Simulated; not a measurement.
# N2SbU2, r2SCAN: a self-consistent calculation at fixed positions

Program: an electronic-structure code (development build), plane waves with its own PAW datasets. The cell matches entry 2106248 of the Crystallography Open Database, at 1.024 times its volume per atom.

## Input

Lengths are in Å, energies in eV and positions fractional. Keys for the starting density, mixing and convergence are left out.

```yaml
crystal:
  lattice:
    - [-1.96203056, 1.96203056, 6.21664926]
    - [1.96203056, -1.96203056, 6.21664926]
    - [1.96203056, 1.96203056, -6.21664926]
  atoms:
    - { symbol: "N", position: [0.25, 0.75, 0.5] }
    - { symbol: "N", position: [0.75, 0.25, 0.5] }
    - { symbol: Sb, position: [0.0, 0.0, 0.0] }
    - { symbol: U, position: [0.344, 0.344, 0.0] }
    - { symbol: U, position: [0.656, 0.656, 0.0] }
kpoints:
  mp_grid: { grid: [5, 5, 6], shift: [0.5, 0.5, 0.0] }
magnetization:
  spin_polarized: false
scf:
  occupations: { method: fermi_dirac, width: 0.0126 }
  lower_state_search: standard
hamiltonian:
  pseudopotentials: { kind: paw }
  xc: r2scan
basis:
  ecutwfc: 500
```

## Result

- Free energy: -35473.0867 eV per cell, -7094.6173 eV per atom (its zero depends on the PAW datasets)
- Energy extrapolated to zero smearing: -35473.0801 eV per cell
- Valence electrons: 53
- k-points at the start of the run: 48
- Spin: not polarised

Electrons near each atom are the smooth valence density's integral over a sphere (radii in Å: N 1.02, Sb 1.40, U 1.40). The spheres may overlap, only waves up to 11 Å⁻¹ are summed, and the values aren't ionic charges.

| Atom | Electrons |
|---|---|
| N 1 | 5.03 |
| N 2 | 5.03 |
| Sb 3 | 13.19 |
| U 4 | 10.98 |
| U 5 | 10.98 |

Long-wave Fourier components of the smooth valence density, as the integral over the cell of the density times exp(-iG·r), in electrons:

| h k l | d, Å | Re | Im |
|---|---|---|---|
| 1 1 -1 | 6.217 | -4.52 | 0.00 |
| 0 1 -1 | 3.742 | 2.29 | 0.00 |
| 0 1 0 | 3.742 | 2.29 | 0.00 |
| 1 0 0 | 3.742 | 2.29 | 0.00 |
| 1 0 -1 | 3.742 | 2.29 | 0.00 |
| 2 2 -2 | 3.108 | 8.24 | 0.00 |
| 1 2 -2 | 2.849 | 18.2 | 0.00 |
| 1 2 -1 | 2.849 | 18.2 | 0.00 |
| 2 1 -1 | 2.849 | 18.2 | 0.00 |
| 2 1 -2 | 2.849 | 18.2 | 0.00 |
| 0 0 1 | 2.775 | 11.2 | 0.00 |
| 1 -1 0 | 2.775 | 11.2 | 0.00 |
| 0 2 -1 | 2.534 | 10.6 | 0.00 |
| 1 1 0 | 2.534 | 10.6 | 0.00 |

This state isn't known to be the ground state.
